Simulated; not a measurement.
# FeAlF5, PBE: a self-consistent calculation at fixed positions

Program: an electronic-structure code (development build), plane waves with its own PAW datasets. The cell is strained, with displaced atoms. It was generated, and needn't be a real material.

## Input

Lengths are in Å, energies in eV and positions fractional. Keys for the starting density, mixing and convergence are left out.

```yaml
crystal:
  lattice:
    - [0.039474, 0.100985, 3.632152]
    - [3.739727, -3.08014, 1.769249]
    - [3.709508, 3.091225, -1.686816]
  atoms:
    - { symbol: Fe, position: [0.996633, 0.004991, 0.000923] }
    - { symbol: Al, position: [0.991482, 0.498968, 0.50447] }
    - { symbol: F, position: [0.994968, 0.740508, 0.7391] }
    - { symbol: F, position: [0.004265, 0.252527, 0.253647] }
    - { symbol: F, position: [0.518643, 0.490563, 0.507726] }
    - { symbol: F, position: [0.710612, 0.786539, 0.199845] }
    - { symbol: F, position: [0.285068, 0.209581, 0.791437] }
kpoints:
  mp_grid: { grid: [6, 4, 4], shift: [0.0, 0.5, 0.0] }
magnetization:
  spin_polarized: false
scf:
  occupations: { method: fermi_dirac }
  lower_state_search: "off"
hamiltonian:
  pseudopotentials: { kind: paw }
  xc: pbe
basis:
  ecutwfc: 420
```

## Result

- Free energy: -9063.3086 eV per cell, -1294.7584 eV per atom (its zero depends on the PAW datasets)
- Energy extrapolated to zero smearing: -9063.1976 eV per cell
- Valence electrons: 54
- k-points at the start of the run: 48
- Spin: not polarised

Electrons near each atom are the smooth valence density's integral over a sphere (radii in Å: Fe 1.40, Al 1.40, F 0.96). The spheres may overlap, only waves up to 11 Å⁻¹ are summed, and the values aren't ionic charges.

| Atom | Electrons |
|---|---|
| Fe 1 | 15.47 |
| Al 2 | 4.47 |
| F 3 | 6.78 |
| F 4 | 6.78 |
| F 5 | 6.82 |
| F 6 | 6.72 |
| F 7 | 6.74 |

Long-wave Fourier components of the smooth valence density, as its integral over the cell times exp(-iG·r), in electrons:

| h k l | d, Å | Re | Im |
|---|---|---|---|
| 0 0 1 | 4.799 | 8.90 | 0.37 |
| 0 1 0 | 4.790 | 8.42 | -0.78 |
| 0 1 1 | 3.724 | 19.1 | -0.49 |
| 1 1 0 | 3.289 | 4.84 | -0.82 |
| 1 0 -1 | 3.233 | 5.41 | 0.01 |
| 1 0 0 | 3.218 | 15.3 | 0.95 |
| 0 1 -1 | 3.132 | 19.1 | 0.47 |
| 1 1 -1 | 3.066 | 14.2 | 0.09 |
| 1 1 1 | 2.460 | -6.89 | -0.24 |
| 1 -1 -1 | 2.411 | -5.99 | 1.68 |
| 0 0 2 | 2.400 | -2.71 | -1.47 |
| 0 2 0 | 2.395 | -3.19 | -0.69 |
| 1 2 0 | 2.387 | -6.52 | -0.92 |
| 1 0 -2 | 2.347 | -7.27 | 1.00 |

This state isn't known to be the ground state.
